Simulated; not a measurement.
# C2HO, r2SCAN: a self-consistent calculation at fixed positions

Program: an electronic-structure code (development build), plane waves with its own PAW datasets. The system is an isolated atom, molecule or cluster in a periodic box.

## Input

Lengths are in Å, energies in eV and positions fractional. Keys for the starting density, mixing and convergence are left out.

```yaml
crystal:
  lattice:
    - [13.853337, 0.0, 0.0]
    - [0.0, 13.756053, 0.0]
    - [0.0, 0.0, 14.255671]
  atoms:
    - { symbol: C, position: [0.470559443, 0.472502485, 0.4651724] }
    - { symbol: H, position: [0.42739333, 0.430415889, 0.415331115] }
    - { symbol: C, position: [0.527135885, 0.526181747, 0.532332309] }
    - { symbol: O, position: [0.57260667, 0.569584111, 0.584668885] }
kpoints:
  mp_grid: { grid: [1, 1, 1], shift: [0.0, 0.0, 0.0] }
magnetization:
  spin_polarized: true
scf:
  occupations: { method: fermi_dirac }
hamiltonian:
  pseudopotentials: { kind: paw }
  xc: r2scan
basis:
  ecutwfc: 500
```

## Result

- Free energy: -1082.6060 eV per cell, -270.6515 eV per atom (its zero depends on the PAW datasets)
- Energy extrapolated to zero smearing: -1082.6044 eV per cell
- Valence electrons: 15
- k-points at the start of the run: 1
- Spin: collinear
- Total spin moment of the cell: about 1.0 μB

Electrons near each atom are the smooth valence density's integral over a sphere (radii in Å: C 1.06, H 0.66, O 0.95). The spheres may overlap, only waves up to 11 Å⁻¹ are summed, and the values aren't ionic charges. The spin moments are the program's own, from other spheres that don't overlap.

| Atom | Electrons | Spin moment, μB |
|---|---|---|
| C 1 | 3.95 | 0.16 |
| H 2 | 0.80 | -0.02 |
| C 3 | 5.09 | -0.01 |
| O 4 | 6.02 | 0.08 |

Long-wave Fourier components of the smooth valence density, as its integral over the cell times exp(-iG·r), in electrons:

| h k l | d, Å | Re | Im |
|---|---|---|---|
| 0 0 1 | 14.256 | -13.5 | 2.51 |
| 1 0 0 | 13.853 | -13.8 | 2.18 |
| 0 1 0 | 13.756 | -13.9 | 2.12 |
| 1 0 1 | 9.935 | 10.7 | -4.03 |
| 1 0 -1 | 9.935 | 14.3 | 0.37 |
| 0 1 1 | 9.899 | 10.9 | -4.00 |
| 0 1 -1 | 9.899 | 14.2 | 0.44 |
| 1 1 0 | 9.761 | 11.3 | -3.79 |
| 1 -1 0 | 9.761 | 14.3 | -0.07 |
| 1 1 1 | 8.054 | -7.21 | 4.62 |
| 1 1 -1 | 8.054 | -13.4 | 1.73 |
| 1 -1 1 | 8.054 | -12.8 | 2.50 |
| 1 -1 -1 | 8.054 | -13.0 | -2.38 |
| 0 0 2 | 7.128 | 9.70 | -4.11 |

This state isn't known to be the ground state.
